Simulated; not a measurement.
# SrSb2O5, PBE: a self-consistent calculation at fixed positions

Program: an electronic-structure code (development build), plane waves with its own PAW datasets. The cell is a crystal's, with a point defect. It was generated, and needn't be a real material.

## Input

Lengths are in Å, energies in eV and positions fractional. Keys for the starting density, mixing and convergence are left out.

```yaml
crystal:
  lattice:
    - [2.566647, 4.439655, 0.011635]
    - [-2.52606, 4.416223, 0.046113]
    - [-0.03509, 0.033932, 5.172964]
  atoms:
    - { symbol: Sr, position: [0.012735, 0.99939, 0.006902] }
    - { symbol: Sb, position: [0.345539, 0.329273, 0.49678] }
    - { symbol: Sb, position: [0.662649, 0.665535, 0.489009] }
    - { symbol: O, position: [0.383538, 0.613259, 0.320642] }
    - { symbol: O, position: [0.017923, 0.369331, 0.294095] }
    - { symbol: O, position: [0.99191, 0.631888, 0.707689] }
    - { symbol: O, position: [0.630513, 0.371038, 0.696124] }
    - { symbol: O, position: [0.373229, 0.017591, 0.698851] }
kpoints:
  mp_grid: { grid: [4, 4, 4], shift: [0.0, 0.0, 0.0] }
magnetization:
  spin_polarized: false
scf:
  occupations: { method: fermi_dirac }
  lower_state_search: "off"
hamiltonian:
  pseudopotentials: { kind: paw }
  xc: pbe
basis:
  ecutwfc: 420
```

## Result

- Free energy: -19348.1666 eV per cell, -2418.5208 eV per atom (its zero depends on the PAW datasets)
- Energy extrapolated to zero smearing: -19348.1658 eV per cell
- Valence electrons: 70
- k-points at the start of the run: 36
- Spin: not polarised

Electrons near each atom are the smooth valence density's integral over a sphere (radii in Å: Sr 1.40, Sb 1.40, O 0.95). The spheres may overlap, only waves up to 11 Å⁻¹ are summed, and the values aren't ionic charges.

| Atom | Electrons |
|---|---|
| Sr 1 | 8.08 |
| Sb 2 | 14.74 |
| Sb 3 | 14.38 |
| O 4 | 6.03 |
| O 5 | 5.85 |
| O 6 | 5.79 |
| O 7 | 5.91 |
| O 8 | 5.89 |

Long-wave Fourier components of the smooth valence density, as its integral over the cell times exp(-iG·r), in electrons:

| h k l | d, Å | Re | Im |
|---|---|---|---|
| 0 0 1 | 5.172 | -25.5 | 4.08 |
| 1 0 0 | 4.432 | -6.23 | -3.95 |
| 1 1 0 | 4.428 | -5.22 | -3.41 |
| 0 1 0 | 4.397 | -13.8 | -1.07 |
| 1 1 1 | 3.386 | 9.91 | -2.49 |
| 0 1 1 | 3.381 | 17.7 | 5.03 |
| 1 0 -1 | 3.374 | 20.1 | 3.33 |
| 1 0 1 | 3.357 | 13.4 | -2.04 |
| 1 1 -1 | 3.342 | 17.1 | 3.18 |
| 0 1 -1 | 3.320 | 16.9 | -4.65 |
| 0 0 2 | 2.586 | 3.31 | -0.53 |
| 2 1 0 | 2.564 | 7.32 | 3.36 |
| 1 -1 0 | 2.546 | 11.7 | -3.95 |
| 1 2 0 | 2.543 | 9.51 | -2.69 |

This state isn't known to be the ground state.
